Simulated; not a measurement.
# In2La4, PBE: a self-consistent calculation at fixed positions

Program: an electronic-structure code (development build), plane waves with its own PAW datasets. The cell is a known structure type with other elements put in, then strained and with its atoms displaced. It was generated, and needn't be a real material.

## Input

Lengths are in Å, energies in eV and positions fractional. Keys for the starting density, mixing and convergence are left out.

```yaml
crystal:
  lattice:
    - [5.611271, 0.003277, 0.004062]
    - [-2.802797, 4.855207, 0.004626]
    - [0.005099, 0.00965, 7.051092]
  atoms:
    - { symbol: In, position: [0.329625, 0.641562, 0.267222] }
    - { symbol: In, position: [0.623356, 0.347601, 0.733212] }
    - { symbol: La, position: [0.309446, 0.657919, 0.763785] }
    - { symbol: La, position: [0.675108, 0.330771, 0.236826] }
    - { symbol: La, position: [0.981102, 0.987543, 0.997963] }
    - { symbol: La, position: [0.01119, 0.994353, 0.48131] }
kpoints:
  mp_grid: { grid: [4, 4, 3], shift: [0.5, 0.5, 0.0] }
magnetization:
  spin_polarized: false
scf:
  occupations: { method: fermi_dirac }
  lower_state_search: "off"
hamiltonian:
  pseudopotentials: { kind: paw }
  xc: pbe
basis:
  ecutwfc: 420
```

## Result

- Free energy: -36198.1530 eV per cell, -6033.0255 eV per atom (its zero depends on the PAW datasets)
- Energy extrapolated to zero smearing: -36198.0004 eV per cell
- Valence electrons: 70
- k-points at the start of the run: 24
- Spin: not polarised

Electrons near each atom are the smooth valence density's integral over a sphere (radii in Å: In 1.40, La 1.40). The spheres may overlap, only waves up to 11 Å⁻¹ are summed, and the values aren't ionic charges.

| Atom | Electrons |
|---|---|
| In 1 | 11.55 |
| In 2 | 11.54 |
| La 3 | 8.26 |
| La 4 | 8.27 |
| La 5 | 8.27 |
| La 6 | 8.25 |

Long-wave Fourier components of the smooth valence density, as its integral over the cell times exp(-iG·r), in electrons:

| h k l | d, Å | Re | Im |
|---|---|---|---|
| 0 0 1 | 7.051 | -0.91 | -0.95 |
| 1 0 0 | 4.861 | -4.02 | -1.79 |
| 0 1 0 | 4.857 | -5.66 | 0.12 |
| 1 -1 0 | 4.856 | 0.49 | -1.22 |
| 1 0 1 | 4.007 | -3.23 | -1.02 |
| 0 1 1 | 4.005 | 5.54 | -0.20 |
| 1 -1 -1 | 4.000 | -8.05 | -0.40 |
| 1 -1 1 | 3.999 | 8.15 | 2.22 |
| 1 0 -1 | 3.997 | 4.83 | 3.59 |
| 0 1 -1 | 3.995 | -4.12 | 0.75 |
| 0 0 2 | 3.526 | -16.9 | 1.37 |
| 1 0 2 | 2.858 | 21.9 | 2.87 |
| 0 1 2 | 2.857 | 15.7 | 1.60 |
| 1 -1 -2 | 2.853 | 18.7 | -0.28 |

This state isn't known to be the ground state.
